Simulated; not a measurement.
# Cd2Sb2Ca, r2SCAN: a self-consistent calculation at fixed positions

Program: an electronic-structure code (development build), plane waves with its own PAW datasets. The cell is strained, with displaced atoms. It was generated, and needn't be a real material.

## Input

Lengths are in Å, energies in eV and positions fractional. Keys for the starting density, mixing and convergence are left out.

```yaml
crystal:
  lattice:
    - [2.277737, 3.997827, 0.021112]
    - [-2.24868, 3.98105, -0.002484]
    - [0.038559, 0.017574, 7.598308]
  atoms:
    - { symbol: Cd, position: [0.281292, 0.269099, 0.643536] }
    - { symbol: Cd, position: [0.631377, 0.740321, 0.345139] }
    - { symbol: Sb, position: [0.347203, 0.276692, 0.206058] }
    - { symbol: Sb, position: [0.579474, 0.709408, 0.770527] }
    - { symbol: Ca, position: [0.085836, 0.967164, 0.95836] }
kpoints:
  mp_grid: { grid: [5, 5, 3], shift: [0.5, 0.5, 0.0] }
magnetization:
  spin_polarized: false
scf:
  occupations: { method: fermi_dirac, width: 0.1021 }
  lower_state_search: "off"
hamiltonian:
  pseudopotentials: { kind: paw }
  xc: r2scan
basis:
  ecutwfc: 500
```

## Result

- Free energy: -31355.5937 eV per cell, -6271.1187 eV per atom (its zero depends on the PAW datasets)
- Energy extrapolated to zero smearing: -31355.5922 eV per cell
- Valence electrons: 80
- k-points at the start of the run: 38
- Spin: not polarised

Electrons near each atom are the smooth valence density's integral over a sphere (radii in Å: Cd 1.40, Sb 1.40, Ca 1.40). The spheres may overlap, only waves up to 11 Å⁻¹ are summed, and the values aren't ionic charges.

| Atom | Electrons |
|---|---|
| Cd 1 | 18.85 |
| Cd 2 | 18.85 |
| Sb 3 | 13.36 |
| Sb 4 | 13.51 |
| Ca 5 | 8.69 |

Long-wave Fourier components of the smooth valence density, as its integral over the cell times exp(-iG·r), in electrons:

| h k l | d, Å | Re | Im |
|---|---|---|---|
| 0 0 1 | 7.598 | -7.95 | 1.85 |
| 1 1 0 | 3.989 | -29.7 | -11.7 |
| 1 0 0 | 3.949 | -23.6 | -11.1 |
| 0 1 0 | 3.925 | -0.69 | 1.28 |
| 0 0 2 | 3.799 | -22.8 | -0.17 |
| 1 1 1 | 3.539 | 22.7 | 5.25 |
| 1 1 -1 | 3.525 | 13.3 | -1.71 |
| 1 0 1 | 3.520 | 18.4 | 2.24 |
| 0 1 -1 | 3.496 | 2.67 | 0.55 |
| 1 0 -1 | 3.488 | 1.34 | -6.05 |
| 0 1 1 | 3.477 | 10.8 | 0.63 |
| 1 1 2 | 2.757 | 35.4 | 12.4 |
| 1 0 2 | 2.753 | -5.24 | -3.64 |
| 1 1 -2 | 2.745 | -1.04 | -4.79 |

This state isn't known to be the ground state.
